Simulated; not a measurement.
# Sr2Au4, r2SCAN: a self-consistent calculation at fixed positions

Program: an electronic-structure code (development build), plane waves with its own PAW datasets. The cell is strained, with displaced atoms. It was generated, and needn't be a real material.

## Input

Lengths are in Å, energies in eV and positions fractional. Keys for the starting density, mixing and convergence are left out.

```yaml
crystal:
  lattice:
    - [-2.394335, 3.750283, 4.160545]
    - [4.790236, 0.049448, -0.04408]
    - [2.473126, 3.882535, -4.235857]
  atoms:
    - { symbol: Sr, position: [0.802492, 0.465868, 0.749303] }
    - { symbol: Sr, position: [0.220053, 0.395635, 0.344325] }
    - { symbol: Au, position: [0.218602, 0.210987, 0.907799] }
    - { symbol: Au, position: [0.592563, 0.211756, 0.249597] }
    - { symbol: Au, position: [0.726418, 0.806056, 0.072724] }
    - { symbol: Au, position: [0.390366, 0.857395, 0.697606] }
kpoints:
  mp_grid: { grid: [3, 5, 3], shift: [0.0, 0.0, 0.0] }
magnetization:
  spin_polarized: false
scf:
  occupations: { method: gaussian, width: 0.0875 }
  lower_state_search: "off"
hamiltonian:
  pseudopotentials: { kind: paw }
  xc: r2scan
basis:
  ecutwfc: 500
```

## Result

- Free energy: -59767.4946 eV per cell, -9961.2491 eV per atom (its zero depends on the PAW datasets)
- Energy extrapolated to zero smearing: -59767.4900 eV per cell
- Valence electrons: 96
- k-points at the start of the run: 23
- Spin: not polarised

Electrons near each atom are the smooth valence density's integral over a sphere (radii in Å: Sr 1.40, Au 1.40). The spheres may overlap, only waves up to 11 Å⁻¹ are summed, and the values aren't ionic charges.

| Atom | Electrons |
|---|---|
| Sr 1 | 8.06 |
| Sr 2 | 8.03 |
| Au 3 | 17.91 |
| Au 4 | 18.00 |
| Au 5 | 18.00 |
| Au 6 | 17.93 |

Long-wave Fourier components of the smooth valence density, as the integral over the cell of the density times exp(-iG·r), in electrons:

| h k l | d, Å | Re | Im |
|---|---|---|---|
| 0 0 1 | 5.688 | 19.1 | 2.20 |
| 1 0 0 | 5.579 | -21.8 | -1.55 |
| 1 -1 -1 | 4.187 | 26.3 | 7.82 |
| 1 0 -1 | 4.175 | -16.6 | 2.34 |
| 0 1 0 | 4.122 | 10.2 | -8.44 |
| 0 1 1 | 4.094 | -5.63 | 1.73 |
| 1 -1 0 | 4.019 | 1.96 | -0.40 |
| 1 0 1 | 3.815 | 22.9 | 12.0 |
| 1 -1 -2 | 2.962 | 27.3 | 0.11 |
| 2 -1 -1 | 2.903 | -19.7 | -3.90 |
| 0 1 -1 | 2.889 | 15.3 | -3.44 |
| 1 1 0 | 2.886 | -21.2 | -4.62 |
| 0 1 2 | 2.860 | 27.0 | -0.07 |
| 0 0 2 | 2.844 | -14.7 | -1.52 |

This state isn't known to be the ground state.
